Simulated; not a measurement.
# W2Sr4O12Co2, PBE +U: a self-consistent calculation at fixed positions

Program: an electronic-structure code (development build), plane waves with its own PAW datasets. The cell matches entry 1541622 of the Crystallography Open Database, at 1.005 times its volume per atom.

## Input

Lengths are in Å, energies in eV and positions fractional. Keys for the starting density, mixing and convergence are left out.

```yaml
crystal:
  lattice:
    - [3.9591417, 3.9591417, 7.9182834]
    - [7.9182834, 3.9591417, 3.9591417]
    - [3.9591417, 7.9182834, 3.9591417]
  atoms:
    - { symbol: W, position: [0.0, 0.0, 0.0] }
    - { symbol: W, position: [0.5, 0.5, 0.5] }
    - { symbol: Sr, position: [0.125, 0.125, 0.125] }
    - { symbol: Sr, position: [0.625, 0.625, 0.625] }
    - { symbol: Sr, position: [0.375, 0.375, 0.375] }
    - { symbol: Sr, position: [0.875, 0.875, 0.875] }
    - { symbol: O, position: [0.375, 0.875, 0.375] }
    - { symbol: O, position: [0.875, 0.375, 0.875] }
    - { symbol: O, position: [0.375, 0.375, 0.875] }
    - { symbol: O, position: [0.875, 0.875, 0.375] }
    - { symbol: O, position: [0.125, 0.625, 0.125] }
    - { symbol: O, position: [0.625, 0.125, 0.625] }
    - { symbol: O, position: [0.125, 0.125, 0.625] }
    - { symbol: O, position: [0.625, 0.625, 0.125] }
    - { symbol: O, position: [0.375, 0.875, 0.875] }
    - { symbol: O, position: [0.875, 0.375, 0.375] }
    - { symbol: O, position: [0.125, 0.625, 0.625] }
    - { symbol: O, position: [0.625, 0.125, 0.125] }
    - { symbol: Co, position: [0.25, 0.25, 0.25] }
    - { symbol: Co, position: [0.75, 0.75, 0.75] }
kpoints:
  mp_grid: { grid: [4, 4, 4], shift: [0.5, 0.5, 0.5] }
magnetization:
  spin_polarized: true
scf:
  occupations: { method: methfessel_paxton, width: 0.029 }
hamiltonian:
  pseudopotentials: { kind: paw }
  xc: pbe
  hubbard:
    projectors: all-electron-ortho-atomic
    sites:
      - { species: Co, l: d, u_eff: 6.43 }
      - { species: W, l: d, u_eff: 1.43 }
basis:
  ecutwfc: 420
```

## Result

- Free energy: -52017.1230 eV per cell, -2600.8561 eV per atom (its zero depends on the PAW datasets)
- Energy extrapolated to zero smearing: -52017.1230 eV per cell
- Valence electrons: 174
- k-points at the start of the run: 32 (the crystal's symmetry wasn't imposed)
- Spin: collinear
- Total spin moment of the cell: about 0.0 μB

Electrons near each atom are the smooth valence density's integral over a sphere (radii in Å: W 1.40, Sr 1.40, O 0.95, Co 1.39). The spheres may overlap, only waves up to 11 Å⁻¹ are summed, and the values aren't ionic charges. The spin moments are the program's own, from other spheres that don't overlap.

| Atom | Electrons | Spin moment, μB |
|---|---|---|
| W 1 | 13.04 | 0.00 |
| W 2 | 13.04 | 0.00 |
| Sr 3 | 8.03 | 0.00 |
| Sr 4 | 8.03 | 0.00 |
| Sr 5 | 8.03 | 0.00 |
| Sr 6 | 8.03 | 0.00 |
| O 7 | 5.74 | -0.02 |
| O 8 | 5.74 | 0.02 |
| O 9 | 5.74 | -0.02 |
| O 10 | 5.74 | 0.02 |
| O 11 | 5.74 | -0.02 |
| O 12 | 5.74 | 0.02 |
| O 13 | 5.74 | -0.02 |
| O 14 | 5.74 | 0.02 |
| O 15 | 5.74 | 0.02 |
| O 16 | 5.74 | -0.02 |
| O 17 | 5.74 | 0.02 |
| O 18 | 5.74 | -0.02 |
| Co 19 | 17.12 | -2.56 |
| Co 20 | 17.12 | 2.56 |

Long-wave Fourier components of the smooth valence density, as its integral over the cell times exp(-iG·r), in electrons:

| h k l | d, Å | Re | Im |
|---|---|---|---|
| 1 0 1 | 4.572 | -9.04 | 0.00 |
| 0 1 1 | 4.572 | -9.02 | 0.00 |
| 1 1 0 | 4.572 | -9.04 | 0.00 |
| 2 2 2 | 4.572 | -9.02 | 0.00 |
| 1 1 2 | 3.959 | 42.4 | 0.00 |
| 1 2 1 | 3.959 | 42.4 | 0.00 |
| 2 1 1 | 3.959 | 42.4 | 0.00 |
| 2 1 2 | 3.633 | 0.00 | -0.04 |
| 2 2 1 | 3.633 | 0.00 | 0.04 |
| 0 1 -1 | 2.800 | 36.9 | 0.00 |
| 1 -1 0 | 2.800 | 36.8 | 0.00 |
| 2 3 3 | 2.800 | 36.8 | 0.00 |
| 1 0 -1 | 2.800 | 36.8 | 0.00 |
| 3 2 3 | 2.800 | 36.8 | 0.00 |

This state isn't known to be the ground state.
